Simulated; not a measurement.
# Mg2Mn4O8, PBE: a self-consistent calculation at fixed positions

Program: an electronic-structure code (development build), plane waves with its own PAW datasets. The cell is strained, with displaced atoms. It was generated, and needn't be a real material.

## Input

Lengths are in Å, energies in eV and positions fractional. Keys for the starting density, mixing and convergence are left out.

```yaml
crystal:
  lattice:
    - [-0.005873, 5.746293, 0.013209]
    - [5.775919, -0.005873, 0.011811]
    - [2.87545, 2.859503, -4.669275]
  atoms:
    - { symbol: Mg, position: [0.000312, 0.990785, 0.005377] }
    - { symbol: Mg, position: [0.765105, 0.244347, 0.48148] }
    - { symbol: Mn, position: [0.861731, 0.645094, 0.750936] }
    - { symbol: Mn, position: [0.377021, 0.6184, 0.237637] }
    - { symbol: Mn, position: [0.358201, 0.626856, 0.762209] }
    - { symbol: Mn, position: [0.377194, 0.121381, 0.248605] }
    - { symbol: O, position: [0.630608, 0.363007, 0.210863] }
    - { symbol: O, position: [0.124342, 0.386649, 0.75059] }
    - { symbol: O, position: [0.120874, 0.370549, 0.247887] }
    - { symbol: O, position: [0.114813, 0.872334, 0.74632] }
    - { symbol: O, position: [0.113573, 0.837576, 0.280132] }
    - { symbol: O, position: [0.670244, 0.389496, 0.751229] }
    - { symbol: O, position: [0.614192, 0.875143, 0.251727] }
    - { symbol: O, position: [0.6176, 0.892017, 0.762416] }
kpoints:
  mp_grid: { grid: [4, 4, 4], shift: [0.5, 0.0, 0.0] }
magnetization:
  spin_polarized: false
scf:
  occupations: { method: fermi_dirac }
  lower_state_search: "off"
hamiltonian:
  pseudopotentials: { kind: paw }
  xc: pbe
basis:
  ecutwfc: 420
```

## Result

- Free energy: -23982.1238 eV per cell, -1713.0088 eV per atom (its zero depends on the PAW datasets)
- Energy extrapolated to zero smearing: -23981.7669 eV per cell
- Valence electrons: 128
- k-points at the start of the run: 32
- Spin: not polarised

Electrons near each atom are the smooth valence density's integral over a sphere (radii in Å: Mg 1.40, Mn 1.40, O 0.95). The spheres may overlap, only waves up to 11 Å⁻¹ are summed, and the values aren't ionic charges.

| Atom | Electrons |
|---|---|
| Mg 1 | 10.09 |
| Mg 2 | 10.40 |
| Mn 3 | 15.08 |
| Mn 4 | 14.63 |
| Mn 5 | 14.51 |
| Mn 6 | 14.82 |
| O 7 | 5.68 |
| O 8 | 5.62 |
| O 9 | 5.70 |
| O 10 | 5.69 |
| O 11 | 5.65 |
| O 12 | 5.63 |
| O 13 | 5.65 |
| O 14 | 5.67 |

Long-wave Fourier components of the smooth valence density, as its integral over the cell times exp(-iG·r), in electrons:

| h k l | d, Å | Re | Im |
|---|---|---|---|
| 0 1 0 | 4.925 | -8.98 | 11.7 |
| 1 0 0 | 4.908 | -7.17 | -8.28 |
| 0 1 1 | 4.907 | -14.6 | -8.22 |
| 1 0 1 | 4.888 | -13.1 | 11.2 |
| 0 0 1 | 4.682 | 2.85 | -1.00 |
| 1 -1 0 | 4.078 | -2.36 | 0.94 |
| 1 1 1 | 4.069 | 2.04 | -0.27 |
| 1 1 0 | 3.081 | 13.7 | 1.92 |
| 1 -1 -1 | 3.075 | 13.9 | -0.88 |
| 1 -1 1 | 3.074 | 14.3 | 1.47 |
| 1 1 2 | 3.062 | 15.2 | -2.02 |
| 0 2 1 | 2.888 | 13.4 | 1.83 |
| 2 0 1 | 2.873 | 13.5 | -6.46 |
| 0 1 -1 | 2.751 | 20.0 | 19.5 |

This state isn't known to be the ground state.
